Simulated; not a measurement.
# Rb4F12Ge2, PBEsol: a self-consistent calculation at fixed positions

Program: an electronic-structure code (development build), plane waves with its own PAW datasets. The cell is a slab in vacuum. It was generated, and needn't be a real material.

## Input

Lengths are in Å, energies in eV and positions fractional. Keys for the starting density, mixing and convergence are left out.

```yaml
crystal:
  lattice:
    - [5.635681, 0.0, 0.0]
    - [-0.023039, 4.616463, 0.0]
    - [0.0, 0.0, 22.89514859]
  atoms:
    - { symbol: Rb, position: [0.737989, 0.700428, 0.32095164] }
    - { symbol: Rb, position: [0.234899, 0.698885, 0.53720408] }
    - { symbol: Rb, position: [0.740953, 0.30466, 0.46912253] }
    - { symbol: Rb, position: [0.233537, 0.304247, 0.67904836] }
    - { symbol: F, position: [0.239288, 0.216653, 0.45694372] }
    - { symbol: F, position: [0.739298, 0.210904, 0.67270533] }
    - { symbol: F, position: [0.458771, 0.205231, 0.36373256] }
    - { symbol: F, position: [0.953445, 0.198809, 0.5794362] }
    - { symbol: F, position: [0.038464, 0.214361, 0.36379343] }
    - { symbol: F, position: [0.534847, 0.228453, 0.57722556] }
    - { symbol: F, position: [0.244146, 0.7849, 0.33361645] }
    - { symbol: F, position: [0.72441, 0.790484, 0.54858482] }
    - { symbol: F, position: [0.4473, 0.788461, 0.42414643] }
    - { symbol: F, position: [0.962801, 0.789588, 0.63909258] }
    - { symbol: F, position: [0.016902, 0.803877, 0.42519378] }
    - { symbol: F, position: [0.528562, 0.779844, 0.64117761] }
    - { symbol: Ge, position: [0.259156, 0.992685, 0.39561777] }
    - { symbol: Ge, position: [0.732327, 0.98974, 0.61187213] }
kpoints:
  mp_grid: { grid: [3, 4, 1], shift: [0.0, 0.0, 0.0] }
magnetization:
  spin_polarized: false
scf:
  occupations: { method: fermi_dirac }
hamiltonian:
  pseudopotentials: { kind: paw }
  xc: pbesol
basis:
  ecutwfc: 420
efield:
  axis: 3
  dipole_correction: true
```

## Result

- Free energy: -30993.0089 eV per cell, -1721.8338 eV per atom (its zero depends on the PAW datasets)
- Energy extrapolated to zero smearing: -30993.0089 eV per cell
- Valence electrons: 148
- k-points at the start of the run: 7
- Spin: not polarised

Electrons near each atom are the smooth valence density's integral over a sphere (radii in Å: Rb 1.40, F 0.96, Ge 1.40). The spheres may overlap, only waves up to 11 Å⁻¹ are summed, and the values aren't ionic charges.

| Atom | Electrons |
|---|---|
| Rb 1 | 7.45 |
| Rb 2 | 7.47 |
| Rb 3 | 7.47 |
| Rb 4 | 7.45 |
| F 5 | 6.79 |
| F 6 | 6.79 |
| F 7 | 6.85 |
| F 8 | 6.80 |
| F 9 | 6.78 |
| F 10 | 6.79 |
| F 11 | 6.81 |
| F 12 | 6.81 |
| F 13 | 6.94 |
| F 14 | 6.81 |
| F 15 | 6.79 |
| F 16 | 6.86 |
| Ge 17 | 17.68 |
| Ge 18 | 17.14 |

Long-wave Fourier components of the smooth valence density, as the integral over the cell of the density times exp(-iG·r), in electrons:

| h k l | d, Å | Re | Im |
|---|---|---|---|
| 0 0 1 | 22.895 | -110 | 1.65 |
| 0 0 2 | 11.448 | 25.9 | -1.13 |
| 0 0 3 | 7.632 | 39.2 | -1.20 |
| 0 0 4 | 5.724 | -50.7 | 2.95 |
| 1 0 0 | 5.636 | -2.10 | -0.19 |
| 1 0 1 | 5.472 | -21.2 | 0.26 |
| 1 0 -1 | 5.472 | 24.4 | 1.13 |
| 1 0 2 | 5.056 | 35.7 | -0.40 |
| 1 0 -2 | 5.056 | -36.5 | -2.47 |
| 0 1 0 | 4.617 | 33.0 | 1.16 |
| 0 0 5 | 4.579 | 25.1 | -2.48 |
| 1 0 3 | 4.534 | -33.9 | -0.34 |
| 1 0 -3 | 4.534 | 32.3 | 2.66 |
| 0 1 1 | 4.525 | -18.0 | -0.89 |

This state isn't known to be the ground state.
